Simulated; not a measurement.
# Cl20Li4Zn2In2Cs4Na2, PBE: a self-consistent calculation at fixed positions

Program: an electronic-structure code (development build), plane waves with its own PAW datasets. The cell is a stack of two films. It was generated, and needn't be a real material.

## Input

Lengths are in Å, energies in eV and positions fractional. Keys for the starting density, mixing and convergence are left out.

```yaml
crystal:
  lattice:
    - [7.324918, -0.165662, -0.061525]
    - [3.805926, -6.420816, 0.150579]
    - [-0.157761, -0.536922, 18.832449]
  atoms:
    - { symbol: Cl, position: [0.603886, 0.970551, 0.099657] }
    - { symbol: Cl, position: [0.780569, 0.627866, 0.253842] }
    - { symbol: Cl, position: [0.605563, 0.464587, 0.09251] }
    - { symbol: Cl, position: [0.101658, 0.470965, 0.098462] }
    - { symbol: Cl, position: [0.100582, 0.974901, 0.099072] }
    - { symbol: Cl, position: [0.265528, 0.629964, 0.251498] }
    - { symbol: Cl, position: [0.776386, 0.137581, 0.252584] }
    - { symbol: Cl, position: [0.2693, 0.144062, 0.250775] }
    - { symbol: Li, position: [0.940019, 0.295751, 0.17495] }
    - { symbol: Li, position: [0.448623, 0.301089, 0.172036] }
    - { symbol: Li, position: [0.951617, 0.798606, 0.17752] }
    - { symbol: Li, position: [0.781063, 0.126666, 0.023261] }
    - { symbol: Zn, position: [0.441966, 0.801029, 0.058867] }
    - { symbol: Zn, position: [0.445206, 0.800377, 0.288114] }
    - { symbol: In, position: [0.142899, 0.547436, 0.621169] }
    - { symbol: In, position: [0.465733, 0.885345, 0.94696] }
    - { symbol: Cs, position: [0.810199, 0.214855, 0.536957] }
    - { symbol: Cs, position: [0.131642, 0.554097, 0.8661] }
    - { symbol: Cs, position: [0.14904, 0.543234, 0.374693] }
    - { symbol: Cs, position: [0.473346, 0.875453, 0.701281] }
    - { symbol: Cl, position: [0.831803, 0.694491, 0.543008] }
    - { symbol: Cl, position: [0.145523, 0.041339, 0.870515] }
    - { symbol: Cl, position: [0.308496, 0.217023, 0.546916] }
    - { symbol: Cl, position: [0.6386, 0.553072, 0.870125] }
    - { symbol: Cl, position: [0.129733, 0.047525, 0.372591] }
    - { symbol: Cl, position: [0.461334, 0.378534, 0.700278] }
    - { symbol: Cl, position: [0.643185, 0.526715, 0.36981] }
    - { symbol: Cl, position: [0.989222, 0.862776, 0.696978] }
    - { symbol: Cl, position: [0.650511, 0.049976, 0.373751] }
    - { symbol: Cl, position: [0.976148, 0.396019, 0.699206] }
    - { symbol: Cl, position: [0.291387, 0.721071, 0.541579] }
    - { symbol: Cl, position: [0.633532, 0.039469, 0.869698] }
    - { symbol: Na, position: [0.478433, 0.880542, 0.459085] }
    - { symbol: Na, position: [0.814627, 0.20496, 0.787455] }
kpoints:
  mp_grid: { grid: [3, 3, 1], shift: [0.5, 0.5, 0.5] }
magnetization:
  spin_polarized: false
scf:
  occupations: { method: fermi_dirac, width: 0.0276 }
  lower_state_search: "off"
hamiltonian:
  pseudopotentials: { kind: paw }
  xc: pbe
basis:
  ecutwfc: 420
```

## Result

- Free energy: -65943.5345 eV per cell, -1939.5157 eV per atom (its zero depends on the PAW datasets)
- Energy extrapolated to zero smearing: -65943.5059 eV per cell
- Valence electrons: 256
- k-points at the start of the run: 5
- Spin: not polarised

Electrons near each atom are the smooth valence density's integral over a sphere (radii in Å: Cl 1.28, Li 1.40, Zn 1.40, In 1.40, Cs 1.40, Na 1.40). The spheres may overlap, only waves up to 11 Å⁻¹ are summed, and the values aren't ionic charges.

| Atom | Electrons |
|---|---|
| Cl 1 | 6.27 |
| Cl 2 | 6.26 |
| Cl 3 | 6.29 |
| Cl 4 | 6.20 |
| Cl 5 | 6.27 |
| Cl 6 | 6.34 |
| Cl 7 | 6.12 |
| Cl 8 | 6.23 |
| Li 9 | 2.68 |
| Li 10 | 2.68 |
| Li 11 | 2.72 |
| Li 12 | 2.45 |
| Zn 13 | 11.75 |
| Zn 14 | 11.48 |
| In 15 | 11.47 |
| In 16 | 11.63 |
| Cs 17 | 6.68 |
| Cs 18 | 6.68 |
| Cs 19 | 6.76 |
| Cs 20 | 6.69 |
| Cl 21 | 6.28 |
| Cl 22 | 6.28 |
| Cl 23 | 6.23 |
| Cl 24 | 6.22 |
| Cl 25 | 6.13 |
| Cl 26 | 6.26 |
| Cl 27 | 6.21 |
| Cl 28 | 6.25 |
| Cl 29 | 6.08 |
| Cl 30 | 6.25 |
| Cl 31 | 6.23 |
| Cl 32 | 6.23 |
| Na 33 | 8.33 |
| Na 34 | 8.33 |

Long-wave Fourier components of the smooth valence density, as its integral over the cell times exp(-iG·r), in electrons:

| h k l | d, Å | Re | Im |
|---|---|---|---|
| 0 0 1 | 18.807 | -4.53 | -12.1 |
| 0 0 2 | 9.403 | -12.6 | -5.57 |
| 1 1 0 | 6.465 | -5.23 | -21.0 |
| 0 1 0 | 6.325 | 10.7 | 24.7 |
| 0 0 3 | 6.269 | 5.16 | 6.88 |
| 1 0 0 | 6.212 | -22.6 | -10.9 |
| 1 1 1 | 6.138 | -11.6 | -16.1 |
| 0 1 1 | 6.103 | 26.9 | -4.77 |
| 1 1 -1 | 6.090 | 19.9 | -17.1 |
| 1 0 -1 | 5.978 | -11.4 | -8.94 |
| 0 1 -1 | 5.894 | 2.40 | 10.5 |
| 1 0 1 | 5.822 | -16.9 | 22.9 |
| 0 1 2 | 5.394 | 10.2 | 31.6 |
| 1 1 2 | 5.360 | 6.00 | -7.78 |

This state isn't known to be the ground state.
